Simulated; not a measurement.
# Mg2As2Ba, PBE: a self-consistent calculation at fixed positions

Program: an electronic-structure code (development build), plane waves with its own PAW datasets. The cell is a known structure type with other elements put in, then strained and with its atoms displaced. It was generated, and needn't be a real material.

## Input

Lengths are in Å, energies in eV and positions fractional. Keys for the starting density, mixing and convergence are left out.

```yaml
crystal:
  lattice:
    - [2.337102, 4.010787, 0.014491]
    - [-2.367829, 4.028528, -0.00409]
    - [0.031552, 0.010197, 8.054196]
  atoms:
    - { symbol: Mg, position: [0.316318, 0.374389, 0.59918] }
    - { symbol: Mg, position: [0.655991, 0.690268, 0.379201] }
    - { symbol: As, position: [0.337583, 0.306195, 0.269659] }
    - { symbol: As, position: [0.666545, 0.748769, 0.733016] }
    - { symbol: Ba, position: [0.985926, 0.994874, 0.01927] }
kpoints:
  mp_grid: { grid: [5, 5, 3], shift: [0.5, 0.0, 0.5] }
magnetization:
  spin_polarized: false
scf:
  occupations: { method: fermi_dirac }
  lower_state_search: "off"
hamiltonian:
  pseudopotentials: { kind: paw }
  xc: pbe
basis:
  ecutwfc: 420
```

## Result

- Free energy: -19513.6887 eV per cell, -3902.7377 eV per atom (its zero depends on the PAW datasets)
- Energy extrapolated to zero smearing: -19513.6884 eV per cell
- Valence electrons: 60
- k-points at the start of the run: 38
- Spin: not polarised

Electrons near each atom are the smooth valence density's integral over a sphere (radii in Å: Mg 1.40, As 1.40, Ba 1.40). The spheres may overlap, only waves up to 11 Å⁻¹ are summed, and the values aren't ionic charges.

| Atom | Electrons |
|---|---|
| Mg 1 | 8.83 |
| Mg 2 | 8.83 |
| As 3 | 14.10 |
| As 4 | 13.99 |
| Ba 5 | 7.35 |

Long-wave Fourier components of the smooth valence density, as its integral over the cell times exp(-iG·r), in electrons:

| h k l | d, Å | Re | Im |
|---|---|---|---|
| 0 0 1 | 8.054 | -9.34 | -1.88 |
| 0 1 0 | 4.074 | -7.44 | 2.64 |
| 1 0 0 | 4.047 | -14.6 | -0.05 |
| 0 0 2 | 4.027 | -15.3 | -0.49 |
| 1 1 0 | 4.020 | -19.9 | 4.83 |
| 0 1 -1 | 3.643 | 25.3 | -2.56 |
| 1 0 1 | 3.628 | 0.56 | 2.43 |
| 0 1 1 | 3.627 | -2.40 | 1.55 |
| 1 0 -1 | 3.604 | 22.3 | 0.77 |
| 1 1 1 | 3.600 | 17.9 | -3.05 |
| 1 1 -1 | 3.593 | 5.62 | 0.76 |
| 0 1 -2 | 2.872 | 11.5 | -2.25 |
| 1 0 2 | 2.866 | 3.79 | -3.80 |
| 0 1 2 | 2.856 | -2.09 | -1.24 |

This state isn't known to be the ground state.
